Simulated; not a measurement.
# Fe2C2O6, HSE06: a self-consistent calculation at fixed positions

Program: an electronic-structure code (development build), plane waves with its own PAW datasets. The cell is strained, with displaced atoms. It was generated, and needn't be a real material.

## Input

Lengths are in Å, energies in eV and positions fractional. Keys for the starting density, mixing and convergence are left out.

```yaml
crystal:
  lattice:
    - [4.497685, -0.040241, -0.010558]
    - [-2.283692, 3.935851, 0.014792]
    - [-2.270859, 1.336184, 4.474923]
  atoms:
    - { symbol: Fe, position: [0.025954, 0.007165, 0.003195] }
    - { symbol: Fe, position: [0.513297, 0.470322, 0.505605] }
    - { symbol: C, position: [0.254824, 0.735481, 0.749628] }
    - { symbol: C, position: [0.740988, 0.235358, 0.264275] }
    - { symbol: O, position: [0.494263, 0.748729, 0.723126] }
    - { symbol: O, position: [0.252879, 0.073794, 0.74637] }
    - { symbol: O, position: [0.961291, 0.487201, 0.732161] }
    - { symbol: O, position: [0.481991, 0.209574, 0.28541] }
    - { symbol: O, position: [0.763771, 0.008311, 0.237416] }
    - { symbol: O, position: [0.057263, 0.559024, 0.261092] }
kpoints:
  mp_grid: { grid: [3, 3, 3], shift: [0, 0, 0] }
magnetization:
  spin_polarized: false
scf:
  occupations: { method: fermi_dirac }
hamiltonian:
  pseudopotentials: { kind: paw }
  xc: hse06
basis:
  ecutwfc: 420
```

## Result

The hybrid ran on the mesh above. Its free energy and density were then corrected to a 5×5×4 mesh, by adding the change that a PBE run showed between the two meshes.

- Free energy: -12856.1453 eV per cell, -1285.6145 eV per atom (its zero depends on the PAW datasets)
- Valence electrons: 76
- k-points at the start of the run: 14
- Spin: not polarised

Electrons near each atom are the smooth valence density's integral over a sphere (radii in Å: Fe 1.40, C 1.06, O 0.95). The spheres may overlap, only waves up to 11 Å⁻¹ are summed, and the values aren't ionic charges.

| Atom | Electrons |
|---|---|
| Fe 1 | 16.36 |
| Fe 2 | 16.77 |
| C 3 | 6.41 |
| C 4 | 6.68 |
| O 5 | 6.30 |
| O 6 | 5.90 |
| O 7 | 6.20 |
| O 8 | 6.30 |
| O 9 | 6.24 |
| O 10 | 5.91 |

Long-wave Fourier components of the smooth valence density, as its integral over the cell times exp(-iG·r), in electrons:

| h k l | d, Å | Re | Im |
|---|---|---|---|
| 0 0 1 | 4.466 | -2.96 | 0.24 |
| 1 -1 -1 | 3.778 | 1.15 | -0.12 |
| 0 1 0 | 3.753 | 1.23 | -3.88 |
| 1 0 0 | 3.716 | -0.34 | -2.39 |
| 0 1 1 | 3.387 | 15.3 | -0.93 |
| 1 -1 0 | 3.380 | 11.1 | -4.68 |
| 1 0 -1 | 3.353 | 14.3 | -1.48 |
| 1 -1 -2 | 2.558 | 26.9 | -2.76 |
| 0 1 -1 | 2.539 | 28.6 | 4.26 |
| 1 0 1 | 2.531 | 29.7 | -3.02 |
| 1 -2 -1 | 2.275 | 13.4 | -7.79 |
| 2 -1 -1 | 2.249 | 9.62 | -6.07 |
| 1 1 0 | 2.240 | 13.0 | 0.76 |
| 0 0 2 | 2.233 | -4.32 | -1.50 |

This state isn't known to be the ground state.
